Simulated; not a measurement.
# Pb2F3, HSE06: a self-consistent calculation at fixed positions

Program: an electronic-structure code (development build), plane waves with its own PAW datasets. The cell is a known structure type with other elements put in, then strained and with its atoms displaced. It was generated, and needn't be a real material.

## Input

Lengths are in Å, energies in eV and positions fractional. Keys for the starting density, mixing and convergence are left out.

```yaml
crystal:
  lattice:
    - [1.824484, 3.120022, -0.016894]
    - [-1.845802, 3.13233, 0.02854]
    - [-0.097574, -2.068626, 8.5665]
  atoms:
    - { symbol: Pb, position: [0.344291, 0.431515, 0.211868] }
    - { symbol: Pb, position: [0.671039, 0.562028, 0.805706] }
    - { symbol: F, position: [0.974067, 0.040093, 0.96463] }
    - { symbol: F, position: [0.125702, 0.231777, 0.636017] }
    - { symbol: F, position: [0.743756, 0.912179, 0.349171] }
kpoints:
  mp_grid: { grid: [4, 4, 1], shift: [0, 0, 0] }
magnetization:
  spin_polarized: false
scf:
  occupations: { method: fermi_dirac }
hamiltonian:
  pseudopotentials: { kind: paw }
  xc: hse06
basis:
  ecutwfc: 420
```

## Result

The hybrid ran on the mesh above. Its free energy and density were then corrected to a 6×6×2 mesh, by adding the change that a PBE run showed between the two meshes.

- Free energy: -26243.9752 eV per cell, -5248.7950 eV per atom (its zero depends on the PAW datasets)
- Valence electrons: 49
- k-points at the start of the run: 10
- Spin: not polarised

Electrons near each atom are the smooth valence density's integral over a sphere (radii in Å: Pb 1.40, F 0.96). The spheres may overlap, only waves up to 11 Å⁻¹ are summed, and the values aren't ionic charges.

| Atom | Electrons |
|---|---|
| Pb 1 | 11.89 |
| Pb 2 | 11.88 |
| F 3 | 6.72 |
| F 4 | 6.70 |
| F 5 | 6.73 |

Long-wave Fourier components of the smooth valence density, as its integral over the cell times exp(-iG·r), in electrons:

| h k l | d, Å | Re | Im |
|---|---|---|---|
| 0 0 1 | 8.568 | 5.46 | 0.67 |
| 0 0 2 | 4.284 | -13.4 | 4.06 |
| 0 1 0 | 3.159 | -3.38 | -4.30 |
| 1 0 0 | 3.125 | 1.30 | 2.92 |
| 1 1 -1 | 3.102 | -11.5 | -1.84 |
| 1 0 -1 | 3.078 | 5.65 | -3.99 |
| 0 1 -1 | 3.065 | -3.09 | 2.90 |
| 1 1 0 | 3.040 | 0.98 | -0.39 |
| 0 1 1 | 2.872 | -0.72 | -1.15 |
| 0 0 3 | 2.856 | 2.75 | 6.50 |
| 1 0 1 | 2.811 | -3.68 | 5.65 |
| 1 1 -2 | 2.807 | 5.04 | -4.71 |
| 1 0 -2 | 2.713 | 25.4 | 2.08 |
| 1 1 1 | 2.675 | 28.4 | -0.38 |

This state isn't known to be the ground state.
